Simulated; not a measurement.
# Li2S2O6F2, PBE: a self-consistent calculation at fixed positions

Program: an electronic-structure code (development build), plane waves with its own PAW datasets. The cell is strained, with displaced atoms. It was generated, and needn't be a real material.

## Input

Lengths are in Å, energies in eV and positions fractional. Keys for the starting density, mixing and convergence are left out.

```yaml
crystal:
  lattice:
    - [4.268881, 3.794296, -0.003764]
    - [4.257646, -3.781705, -0.029643]
    - [0.019481, -0.016913, -5.0223]
  atoms:
    - { symbol: Li, position: [0.194538, 0.810651, 0.997086] }
    - { symbol: Li, position: [0.804452, 0.192832, 0.996839] }
    - { symbol: S, position: [0.310992, 0.299357, 0.733695] }
    - { symbol: S, position: [0.721121, 0.719326, 0.273946] }
    - { symbol: O, position: [0.536005, 0.198112, 0.782612] }
    - { symbol: O, position: [0.78149, 0.456608, 0.236701] }
    - { symbol: O, position: [0.470028, 0.789435, 0.223593] }
    - { symbol: O, position: [0.213975, 0.546034, 0.804865] }
    - { symbol: F, position: [0.263515, 0.283762, 0.412105] }
    - { symbol: F, position: [0.713692, 0.71926, 0.561069] }
    - { symbol: O, position: [0.126135, 0.12933, 0.83815] }
    - { symbol: O, position: [0.865362, 0.87099, 0.158353] }
kpoints:
  mp_grid: { grid: [3, 3, 4], shift: [0.5, 0.0, 0.0] }
magnetization:
  spin_polarized: false
scf:
  occupations: { method: fermi_dirac }
  lower_state_search: "off"
hamiltonian:
  pseudopotentials: { kind: paw }
  xc: pbe
basis:
  ecutwfc: 420
```

## Result

- Free energy: -7234.0789 eV per cell, -602.8399 eV per atom (its zero depends on the PAW datasets)
- Energy extrapolated to zero smearing: -7234.0789 eV per cell
- Valence electrons: 68
- k-points at the start of the run: 19
- Spin: not polarised

Electrons near each atom are the smooth valence density's integral over a sphere (radii in Å: Li 1.40, S 1.32, O 0.95, F 0.96). The spheres may overlap, only waves up to 11 Å⁻¹ are summed, and the values aren't ionic charges.

| Atom | Electrons |
|---|---|
| Li 1 | 3.70 |
| Li 2 | 3.54 |
| S 3 | 9.43 |
| S 4 | 10.94 |
| O 5 | 6.07 |
| O 6 | 5.89 |
| O 7 | 5.97 |
| O 8 | 5.88 |
| F 9 | 6.74 |
| F 10 | 6.95 |
| O 11 | 5.80 |
| O 12 | 6.08 |

Long-wave Fourier components of the smooth valence density, as its integral over the cell times exp(-iG·r), in electrons:

| h k l | d, Å | Re | Im |
|---|---|---|---|
| 1 0 0 | 5.672 | -3.73 | 0.44 |
| 0 1 0 | 5.655 | -2.96 | 0.30 |
| 0 0 1 | 5.022 | 2.50 | -1.26 |
| 1 1 0 | 4.263 | -13.8 | -0.12 |
| 1 -1 0 | 3.788 | 15.3 | 1.16 |
| 0 1 1 | 3.774 | 19.6 | 0.35 |
| 1 0 1 | 3.760 | 19.8 | -1.79 |
| 1 0 -1 | 3.760 | -8.73 | -1.15 |
| 0 1 -1 | 3.736 | -7.60 | -1.00 |
| 1 1 1 | 3.263 | 2.05 | 3.44 |
| 1 1 -1 | 3.238 | 24.4 | 0.72 |
| 1 -1 -1 | 3.034 | -10.4 | 1.53 |
| 1 -1 1 | 3.014 | -9.17 | -1.03 |
| 2 0 0 | 2.836 | -16.4 | -1.26 |

This state isn't known to be the ground state.
